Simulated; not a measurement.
# Te4Mn2Li2, PBE with spin-orbit coupling: a self-consistent calculation at fixed positions

Program: an electronic-structure code (development build), plane waves with its own PAW datasets. The cell is a known structure type with other elements put in, at an estimated volume. It was generated, and needn't be a real material.

## Input

Lengths are in Å, energies in eV and positions fractional. Keys for the starting density, mixing and convergence are left out.

```yaml
crystal:
  lattice:
    - [0.0, 6.37854032, 0.0]
    - [6.37854032, 0.0, 0.0]
    - [3.18927066, 3.18927066, -5.86990022]
  atoms:
    - { symbol: Te, position: [0.375, 0.35577, 0.75] }
    - { symbol: Te, position: [0.64423, 0.125, 0.25] }
    - { symbol: Te, position: [0.875, 0.89423, 0.75] }
    - { symbol: Te, position: [0.10577, 0.625, 0.25] }
    - { symbol: Mn, position: [0.0, 0.0, 0.0], spin: 4.5, spin_axis: [0.43083, 0.43083, -0.79295] }
    - { symbol: Mn, position: [0.75, 0.25, 0.5], spin: 4.5, spin_axis: [0.43083, 0.43083, -0.79295] }
    - { symbol: Li, position: [0.5, 0.5, 0.0] }
    - { symbol: Li, position: [0.25, 0.75, 0.5] }
kpoints:
  mp_grid: { grid: [3, 3, 3], shift: [0.0, 0.0, 0.0] }
magnetization:
  noncollinear: true
  spin_orbit: true
scf:
  occupations: { method: fermi_dirac }
hamiltonian:
  pseudopotentials: { kind: paw_fr }
  xc: pbe
basis:
  ecutwfc: 420
```

## Result

- Free energy: -36141.0537 eV per cell, -4517.6317 eV per atom (its zero depends on the PAW datasets)
- Energy extrapolated to zero smearing: -36141.0059 eV per cell
- Valence electrons: 100
- k-points at the start of the run: 15
- Spin: spinor wavefunctions
- Total spin moment of the cell: about (-0.1, -0.1, -8.0) μB

Electrons near each atom are the smooth valence density's integral over a sphere (radii in Å: Te 1.40, Mn 1.40, Li 1.40). The spheres may overlap, only waves up to 11 Å⁻¹ are summed, and the values aren't ionic charges. The spin moments are the program's own, under a smooth weight round each atom that overlaps its neighbours', so an atom can show some of a neighbour's spin and they needn't add up to the total.

| Atom | Electrons | Spin moment (x, y, z), μB |
|---|---|---|
| Te 1 | 14.19 | 0.00, 0.00, 0.03 |
| Te 2 | 14.19 | 0.00, 0.00, 0.03 |
| Te 3 | 14.19 | 0.00, 0.00, 0.03 |
| Te 4 | 14.19 | 0.00, 0.00, 0.03 |
| Mn 5 | 14.16 | -0.02, -0.06, -3.57 |
| Mn 6 | 14.16 | -0.06, -0.02, -3.57 |
| Li 7 | 2.66 | 0.00, 0.00, -0.02 |
| Li 8 | 2.66 | 0.00, 0.00, -0.02 |

Long-wave Fourier components of the smooth valence density, as its integral over the cell times exp(-iG·r), in electrons:

| h k l | d, Å | Re | Im |
|---|---|---|---|
| 0 1 1 | 5.605 | 13.0 | 13.0 |
| 1 0 1 | 5.605 | 13.0 | -13.0 |
| 0 1 0 | 5.605 | 13.0 | -13.0 |
| 1 0 0 | 5.605 | 13.0 | 13.0 |
| 1 1 2 | 3.576 | 26.6 | -42.8 |
| 1 -1 1 | 3.576 | 26.6 | 42.8 |
| 1 -1 -1 | 3.576 | 26.6 | -42.8 |
| 1 1 0 | 3.576 | 26.6 | 42.8 |
| 0 1 2 | 3.336 | 7.20 | -7.20 |
| 1 0 2 | 3.336 | 7.20 | 7.20 |
| 0 1 -1 | 3.336 | 7.20 | 7.20 |
| 1 0 -1 | 3.336 | 7.20 | -7.20 |
| 0 2 1 | 3.189 | -13.9 | 0.00 |
| 2 0 1 | 3.189 | -13.9 | 0.00 |

This state isn't known to be the ground state.
